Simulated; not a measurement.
# Te4Na4Mg4, a composed functional: a self-consistent calculation at fixed positions

Program: an electronic-structure code (development build), plane waves with its own PAW datasets. The cell is a known structure type with other elements put in, at an estimated volume. It was generated, and needn't be a real material.

## Input

Lengths are in Å, energies in eV and positions fractional. Keys for the starting density, mixing and convergence are left out.

```yaml
crystal:
  lattice:
    - [7.858065, 0.0, 0.0]
    - [0.0, 4.694534, 0.0]
    - [0.0, 0.0, 8.534224]
  atoms:
    - { symbol: Te, position: [0.2486, 0.25, 0.8934] }
    - { symbol: Te, position: [0.2514, 0.75, 0.3934] }
    - { symbol: Te, position: [0.7486, 0.25, 0.6066] }
    - { symbol: Te, position: [0.7514, 0.75, 0.1066] }
    - { symbol: Na, position: [0.0134, 0.25, 0.1947] }
    - { symbol: Na, position: [0.4866, 0.75, 0.6947] }
    - { symbol: Na, position: [0.5134, 0.25, 0.3053] }
    - { symbol: Na, position: [0.9866, 0.75, 0.8053] }
    - { symbol: Mg, position: [0.1567, 0.25, 0.5751] }
    - { symbol: Mg, position: [0.3433, 0.75, 0.0751] }
    - { symbol: Mg, position: [0.6567, 0.25, 0.9249] }
    - { symbol: Mg, position: [0.8433, 0.75, 0.4249] }
kpoints:
  mp_grid: { grid: [3, 4, 2], shift: [0.0, 0.5, 0.5] }
magnetization:
  spin_polarized: false
scf:
  occupations: { method: methfessel_paxton, width: 0.1055 }
  lower_state_search: "off"
hamiltonian:
  pseudopotentials: { kind: paw }
  xc:
    exchange: { pbe: { weight: 1.0, kappa: 0.573, mu: 0.2285 } }
    correlation: pbesol
basis:
  ecutwfc: 420
```

## Result

- Free energy: -41616.5577 eV per cell, -3468.0465 eV per atom (its zero depends on the PAW datasets)
- Energy extrapolated to zero smearing: -41616.5538 eV per cell
- Valence electrons: 140
- k-points at the start of the run: 4
- Spin: not polarised

Electrons near each atom are the smooth valence density's integral over a sphere (radii in Å: Te 1.40, Na 1.40, Mg 1.40). The spheres may overlap, only waves up to 11 Å⁻¹ are summed, and the values aren't ionic charges.

| Atom | Electrons |
|---|---|
| Te 1 | 14.20 |
| Te 2 | 14.20 |
| Te 3 | 14.20 |
| Te 4 | 14.20 |
| Na 5 | 8.28 |
| Na 6 | 8.28 |
| Na 7 | 8.28 |
| Na 8 | 8.28 |
| Mg 9 | 8.90 |
| Mg 10 | 8.90 |
| Mg 11 | 8.90 |
| Mg 12 | 8.90 |

Long-wave Fourier components of the smooth valence density, as its integral over the cell times exp(-iG·r), in electrons:

| h k l | d, Å | Re | Im |
|---|---|---|---|
| 1 0 1 | 5.781 | -6.10 | 0.00 |
| 1 0 -1 | 5.781 | -6.10 | 0.00 |
| 0 0 2 | 4.267 | 6.94 | 0.00 |
| 0 1 1 | 4.113 | 16.1 | 0.00 |
| 0 1 -1 | 4.113 | -16.1 | 0.00 |
| 2 0 0 | 3.929 | -29.3 | 0.00 |
| 1 0 2 | 3.750 | 21.0 | 0.00 |
| 1 0 -2 | 3.750 | -21.0 | 0.00 |
| 1 1 1 | 3.644 | -12.6 | 0.00 |
| 1 1 -1 | 3.644 | -12.6 | 0.00 |
| 1 -1 1 | 3.644 | 12.6 | 0.00 |
| 1 -1 -1 | 3.644 | 12.6 | 0.00 |
| 2 0 1 | 3.569 | 8.93 | 0.00 |
| 2 0 -1 | 3.569 | -8.93 | 0.00 |

This state isn't known to be the ground state.
